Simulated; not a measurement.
# Ti4P4, r2SCAN: a self-consistent calculation at fixed positions

Program: an electronic-structure code (development build), plane waves with its own PAW datasets. The cell matches entry 9008969 of the Crystallography Open Database, at 0.991 times its volume per atom.

## Input

Lengths are in Å, energies in eV and positions fractional. Keys for the starting density, mixing and convergence are left out.

```yaml
crystal:
  lattice:
    - [3.502728, 0.0, 0.0]
    - [-1.751364, 3.033454, 0.0]
    - [0.0, 0.0, 11.715643]
  atoms:
    - { symbol: Ti, position: [0.33333, 0.66667, 0.125] }
    - { symbol: Ti, position: [0.66666, 0.33333, 0.625] }
    - { symbol: Ti, position: [0.33333, 0.66667, 0.375] }
    - { symbol: Ti, position: [0.66667, 0.33334, 0.875] }
    - { symbol: P, position: [0.0, 0.0, 0.0] }
    - { symbol: P, position: [0.0, 0.0, 0.5] }
    - { symbol: P, position: [0.66667, 0.33333, 0.25] }
    - { symbol: P, position: [0.33334, 0.66667, 0.75] }
kpoints:
  mp_grid: { grid: [6, 6, 2], shift: [0.0, 0.0, 0.5] }
magnetization:
  spin_polarized: false
scf:
  occupations: { method: fermi_dirac }
  lower_state_search: "off"
hamiltonian:
  pseudopotentials: { kind: paw }
  xc: r2scan
basis:
  ecutwfc: 500
```

## Result

- Free energy: -13064.5000 eV per cell, -1633.0625 eV per atom (its zero depends on the PAW datasets)
- Energy extrapolated to zero smearing: -13064.4468 eV per cell
- Valence electrons: 68
- k-points at the start of the run: 7
- Spin: not polarised

Electrons near each atom are the smooth valence density's integral over a sphere (radii in Å: Ti 1.40, P 1.39). The spheres may overlap, only waves up to 11 Å⁻¹ are summed, and the values aren't ionic charges.

| Atom | Electrons |
|---|---|
| Ti 1 | 11.08 |
| Ti 2 | 11.08 |
| Ti 3 | 11.08 |
| Ti 4 | 11.08 |
| P 5 | 4.90 |
| P 6 | 4.90 |
| P 7 | 4.90 |
| P 8 | 4.90 |

Long-wave Fourier components of the smooth valence density, as its integral over the cell times exp(-iG·r), in electrons:

| h k l | d, Å | Re | Im |
|---|---|---|---|
| 0 0 2 | 5.858 | -0.05 | 0.00 |
| 0 1 0 | 3.034 | -12.8 | 0.00 |
| 1 0 0 | 3.034 | -12.8 | 0.00 |
| 1 -1 0 | 3.034 | -12.8 | 0.00 |
| 0 1 1 | 2.937 | 14.5 | 0.00 |
| 0 1 -1 | 2.937 | -14.5 | 0.00 |
| 1 0 1 | 2.937 | -14.5 | 0.00 |
| 1 0 -1 | 2.937 | 14.5 | 0.00 |
| 1 -1 1 | 2.937 | 14.5 | 0.00 |
| 1 -1 -1 | 2.937 | -14.5 | 0.00 |
| 0 0 4 | 2.929 | -21.4 | 0.00 |
| 0 1 2 | 2.694 | 4.19 | 0.00 |
| 0 1 -2 | 2.694 | 4.19 | 0.00 |
| 1 0 2 | 2.694 | 4.19 | 0.00 |

This state isn't known to be the ground state.
